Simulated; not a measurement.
# Cu4S2, r2SCAN: a self-consistent calculation at fixed positions

Program: an electronic-structure code (development build), plane waves with its own PAW datasets. The cell is a known structure type with other elements put in, then strained and with its atoms displaced. It was generated, and needn't be a real material.

## Input

Lengths are in Å, energies in eV and positions fractional. Keys for the starting density, mixing and convergence are left out.

```yaml
crystal:
  lattice:
    - [3.907477, 0.015067, 0.024101]
    - [0.024609, 6.396552, 0.003477]
    - [-1.256753, -0.001007, 7.446842]
  atoms:
    - { symbol: Cu, position: [0.50429, 0.026592, 0.511937] }
    - { symbol: Cu, position: [0.486584, 0.514041, 0.508563] }
    - { symbol: S, position: [0.208534, 0.263564, 0.256774] }
    - { symbol: S, position: [0.746131, 0.755388, 0.732624] }
    - { symbol: Cu, position: [0.883155, 0.406862, 0.870288] }
    - { symbol: Cu, position: [0.139694, 0.864261, 0.118797] }
kpoints:
  mp_grid: { grid: [5, 3, 3], shift: [0.0, 0.0, 0.5] }
magnetization:
  spin_polarized: false
scf:
  occupations: { method: fermi_dirac }
  lower_state_search: "off"
hamiltonian:
  pseudopotentials: { kind: paw }
  xc: r2scan
basis:
  ecutwfc: 500
```

## Result

- Free energy: -28330.2998 eV per cell, -4721.7166 eV per atom (its zero depends on the PAW datasets)
- Energy extrapolated to zero smearing: -28330.2710 eV per cell
- Valence electrons: 88
- k-points at the start of the run: 23
- Spin: not polarised

Electrons near each atom are the smooth valence density's integral over a sphere (radii in Å: Cu 1.40, S 1.32). The spheres may overlap, only waves up to 11 Å⁻¹ are summed, and the values aren't ionic charges.

| Atom | Electrons |
|---|---|
| Cu 1 | 18.01 |
| Cu 2 | 18.06 |
| S 3 | 5.04 |
| S 4 | 5.16 |
| Cu 5 | 17.90 |
| Cu 6 | 17.83 |

Long-wave Fourier components of the smooth valence density, as the integral over the cell of the density times exp(-iG·r), in electrons:

| h k l | d, Å | Re | Im |
|---|---|---|---|
| 0 0 1 | 7.454 | -11.3 | 3.16 |
| 0 1 0 | 6.396 | -3.56 | 2.18 |
| 0 1 1 | 4.857 | 5.21 | -13.0 |
| 0 1 -1 | 4.852 | -7.82 | 20.9 |
| 1 0 0 | 3.857 | -9.03 | -2.35 |
| 0 0 2 | 3.727 | 24.5 | -4.54 |
| 1 0 -1 | 3.674 | 69.0 | 0.32 |
| 1 1 0 | 3.314 | 5.73 | -12.8 |
| 1 -1 0 | 3.292 | -11.7 | -15.6 |
| 0 1 2 | 3.222 | 21.6 | -22.6 |
| 1 0 1 | 3.221 | 23.7 | -2.10 |
| 0 1 -2 | 3.219 | -18.7 | 23.2 |
| 0 2 0 | 3.198 | 27.0 | 21.8 |
| 1 1 -1 | 3.196 | -1.02 | 0.24 |

This state isn't known to be the ground state.
